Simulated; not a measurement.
# Nb2Br10, r2SCAN: a self-consistent calculation at fixed positions

Program: an electronic-structure code (development build), plane waves with its own PAW datasets. The cell is strained, with displaced atoms. It was generated, and needn't be a real material.

## Input

Lengths are in Å, energies in eV and positions fractional. Keys for the starting density, mixing and convergence are left out.

```yaml
crystal:
  lattice:
    - [6.229089, -0.028992, 0.022549]
    - [-3.016832, 6.133108, -0.043555]
    - [-0.096622, -3.46001, 8.712769]
  atoms:
    - { symbol: Nb, position: [0.890998, 0.77338, 0.274099] }
    - { symbol: Nb, position: [0.100604, 0.216465, 0.717292] }
    - { symbol: Br, position: [0.25594, 0.196651, 0.453592] }
    - { symbol: Br, position: [0.749022, 0.810235, 0.548869] }
    - { symbol: Br, position: [0.12112, 0.622716, 0.350044] }
    - { symbol: Br, position: [0.875361, 0.379454, 0.646228] }
    - { symbol: Br, position: [0.694816, 0.993828, 0.249412] }
    - { symbol: Br, position: [0.3114, 0.00179, 0.746094] }
    - { symbol: Br, position: [0.548623, 0.4168, 0.164253] }
    - { symbol: Br, position: [0.451364, 0.584196, 0.834015] }
    - { symbol: Br, position: [0.080646, 0.8119, 0.06532] }
    - { symbol: Br, position: [0.916877, 0.180214, 0.936309] }
kpoints:
  mp_grid: { grid: [4, 3, 2], shift: [0.5, 0.0, 0.0] }
magnetization:
  spin_polarized: false
scf:
  occupations: { method: fermi_dirac }
  lower_state_search: "off"
hamiltonian:
  pseudopotentials: { kind: paw }
  xc: r2scan
basis:
  ecutwfc: 500
```

## Result

- Free energy: -37067.0055 eV per cell, -3088.9171 eV per atom (its zero depends on the PAW datasets)
- Energy extrapolated to zero smearing: -37067.0054 eV per cell
- Valence electrons: 96
- k-points at the start of the run: 12
- Spin: not polarised

Electrons near each atom are the smooth valence density's integral over a sphere (radii in Å: Nb 1.40, Br 1.40). The spheres may overlap, only waves up to 11 Å⁻¹ are summed, and the values aren't ionic charges.

| Atom | Electrons |
|---|---|
| Nb 1 | 11.62 |
| Nb 2 | 11.48 |
| Br 3 | 6.19 |
| Br 4 | 6.20 |
| Br 5 | 6.22 |
| Br 6 | 6.19 |
| Br 7 | 6.19 |
| Br 8 | 6.16 |
| Br 9 | 6.22 |
| Br 10 | 6.18 |
| Br 11 | 6.20 |
| Br 12 | 6.16 |

Long-wave Fourier components of the smooth valence density, as the integral over the cell of the density times exp(-iG·r), in electrons:

| h k l | d, Å | Re | Im |
|---|---|---|---|
| 0 0 1 | 8.694 | -5.92 | -0.10 |
| 0 1 -1 | 5.860 | -23.5 | -0.06 |
| 0 1 0 | 5.675 | 5.50 | 0.38 |
| 1 0 0 | 5.484 | 18.9 | 0.65 |
| 1 -1 0 | 5.438 | 16.8 | -0.05 |
| 1 0 -1 | 5.073 | -17.0 | 0.53 |
| 1 -1 1 | 5.031 | -17.6 | -0.22 |
| 0 0 2 | 4.347 | -19.3 | -1.44 |
| 0 1 -2 | 4.318 | 3.96 | -0.44 |
| 1 0 1 | 4.299 | 8.91 | 0.24 |
| 1 -1 -1 | 4.280 | 10.8 | 0.01 |
| 0 1 1 | 4.102 | 18.5 | 1.28 |
| 1 0 -2 | 3.755 | -8.07 | 0.31 |
| 1 -1 2 | 3.736 | -8.95 | -0.26 |

This state isn't known to be the ground state.
